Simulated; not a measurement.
# Ho2C4Tb2In4, r2SCAN: a self-consistent calculation at fixed positions

Program: an electronic-structure code (development build), plane waves with its own PAW datasets. The cell is a stack of two films. It was generated, and needn't be a real material.

## Input

Lengths are in Å, energies in eV and positions fractional. Keys for the starting density, mixing and convergence are left out.

```yaml
crystal:
  lattice:
    - [4.084145, 0.002747, 0.015321]
    - [0.00315, 4.723378, 0.079528]
    - [0.04571, 0.206937, 12.783765]
  atoms:
    - { symbol: Ho, position: [0.102397, 0.95988, 0.085327] }
    - { symbol: Ho, position: [0.510234, 0.478458, 0.248667] }
    - { symbol: C, position: [0.256985, 0.484801, 0.057092] }
    - { symbol: C, position: [0.63355, 0.991679, 0.213179] }
    - { symbol: C, position: [0.973325, 0.442164, 0.101876] }
    - { symbol: C, position: [0.399563, 0.965198, 0.277431] }
    - { symbol: Tb, position: [0.39094, 0.784884, 0.438598] }
    - { symbol: Tb, position: [0.928967, 0.822506, 0.701658] }
    - { symbol: In, position: [0.419132, 0.266084, 0.656928] }
    - { symbol: In, position: [0.914473, 0.269603, 0.490818] }
    - { symbol: In, position: [0.3774, 0.786814, 0.883893] }
    - { symbol: In, position: [0.909953, 0.278103, 0.880345] }
kpoints:
  mp_grid: { grid: [5, 4, 2], shift: [0.5, 0.0, 0.5] }
magnetization:
  spin_polarized: false
scf:
  occupations: { method: fermi_dirac }
  lower_state_search: standard
hamiltonian:
  pseudopotentials: { kind: paw }
  xc: r2scan
basis:
  ecutwfc: 500
```

## Result

- Free energy: -66011.9772 eV per cell, -5500.9981 eV per atom (its zero depends on the PAW datasets)
- Energy extrapolated to zero smearing: -66011.4831 eV per cell
- Valence electrons: 148
- k-points at the start of the run: 20
- Spin: not polarised

Electrons near each atom are the smooth valence density's integral over a sphere (radii in Å: Ho 1.40, C 1.06, Tb 1.40, In 1.40). The spheres may overlap, only waves up to 11 Å⁻¹ are summed, and the values aren't ionic charges.

| Atom | Electrons |
|---|---|
| Ho 1 | 19.07 |
| Ho 2 | 19.04 |
| C 3 | 4.20 |
| C 4 | 4.32 |
| C 5 | 4.21 |
| C 6 | 4.47 |
| Tb 7 | 16.94 |
| Tb 8 | 16.84 |
| In 9 | 11.58 |
| In 10 | 11.58 |
| In 11 | 11.53 |
| In 12 | 11.44 |

Long-wave Fourier components of the smooth valence density, as its integral over the cell times exp(-iG·r), in electrons:

| h k l | d, Å | Re | Im |
|---|---|---|---|
| 0 0 1 | 12.778 | 1.21 | -4.80 |
| 0 0 2 | 6.389 | -5.48 | -7.42 |
| 0 1 0 | 4.721 | 8.02 | 9.20 |
| 0 1 1 | 4.477 | 6.51 | 9.95 |
| 0 1 -1 | 4.382 | 5.24 | -8.98 |
| 0 0 3 | 4.259 | -7.29 | -7.17 |
| 1 0 0 | 4.084 | -2.03 | -14.8 |
| 1 0 1 | 3.898 | 8.16 | 14.6 |
| 1 0 -1 | 3.882 | 24.2 | -28.0 |
| 0 1 2 | 3.858 | 3.52 | -11.8 |
| 0 1 -2 | 3.739 | 18.2 | 6.04 |
| 1 0 2 | 3.453 | 16.5 | -29.4 |
| 1 0 -2 | 3.430 | 19.8 | 5.11 |
| 0 1 3 | 3.216 | 23.5 | -19.6 |

This state isn't known to be the ground state.
